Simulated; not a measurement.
# CrP, PBE +U: a self-consistent calculation at fixed positions

Program: an electronic-structure code (development build), plane waves with its own PAW datasets. The cell is a known structure type with other elements put in, at an estimated volume. It was generated, and needn't be a real material.

## Input

Lengths are in Å, energies in eV and positions fractional. Keys for the starting density, mixing and convergence are left out.

```yaml
crystal:
  lattice:
    - [0.0, 2.75595307, 2.75595307]
    - [2.75595307, 0.0, 2.75595307]
    - [2.75595307, 2.75595307, 0.0]
  atoms:
    - { symbol: Cr, position: [0.0, 0.0, 0.0], spin: 3.0 }
    - { symbol: P, position: [0.25, 0.25, 0.25] }
kpoints:
  mp_grid: { grid: [6, 6, 6], shift: [0.0, 0.0, 0.0] }
magnetization:
  spin_polarized: true
scf:
  occupations: { method: fermi_dirac, width: 0.0442 }
hamiltonian:
  pseudopotentials: { kind: paw }
  xc: pbe
  hubbard:
    projectors: all-electron-ortho-atomic
    sites: [{ species: Cr, l: d, u_eff: 1.8 }]
basis:
  ecutwfc: 420
```

## Result

- Free energy: -4132.1172 eV per cell, -2066.0586 eV per atom (its zero depends on the PAW datasets)
- Energy extrapolated to zero smearing: -4132.1150 eV per cell
- Valence electrons: 19
- k-points at the start of the run: 16
- Spin: collinear
- Total spin moment of the cell: about 3.0 μB

Electrons near each atom are the smooth valence density's integral over a sphere (radii in Å: Cr 1.40, P 1.39). The spheres may overlap, only waves up to 11 Å⁻¹ are summed, and the values aren't ionic charges. The spin moments are the program's own, from other spheres that don't overlap.

| Atom | Electrons | Spin moment, μB |
|---|---|---|
| Cr 1 | 13.27 | 3.03 |
| P 2 | 4.67 | -0.35 |

Eigenvalues of the Hubbard occupation matrices (spin up; spin down):

- Cr 1 3d: 0.78 0.78 0.78 0.93 0.93; 0.07 0.07 0.17 0.17 0.17

Long-wave Fourier components of the smooth valence density, as the integral over the cell of the density times exp(-iG·r), in electrons:

| h k l | d, Å | Re | Im |
|---|---|---|---|
| 0 1 0 | 3.182 | 9.68 | -2.05 |
| 1 0 0 | 3.182 | 9.68 | -2.05 |
| 0 0 1 | 3.182 | 9.68 | -2.05 |
| 1 1 1 | 3.182 | 9.68 | 2.05 |
| 0 1 1 | 2.756 | 7.39 | 0.00 |
| 1 0 1 | 2.756 | 7.39 | 0.00 |
| 1 1 0 | 2.756 | 7.39 | 0.00 |
| 1 -1 0 | 1.949 | 6.73 | 0.00 |
| 0 1 -1 | 1.949 | 6.73 | 0.00 |
| 1 0 -1 | 1.949 | 6.73 | 0.00 |
| 1 2 1 | 1.949 | 6.73 | 0.00 |
| 2 1 1 | 1.949 | 6.73 | 0.00 |
| 1 1 2 | 1.949 | 6.73 | 0.00 |
| 1 -1 1 | 1.662 | 5.27 | 0.13 |

This state isn't known to be the ground state.
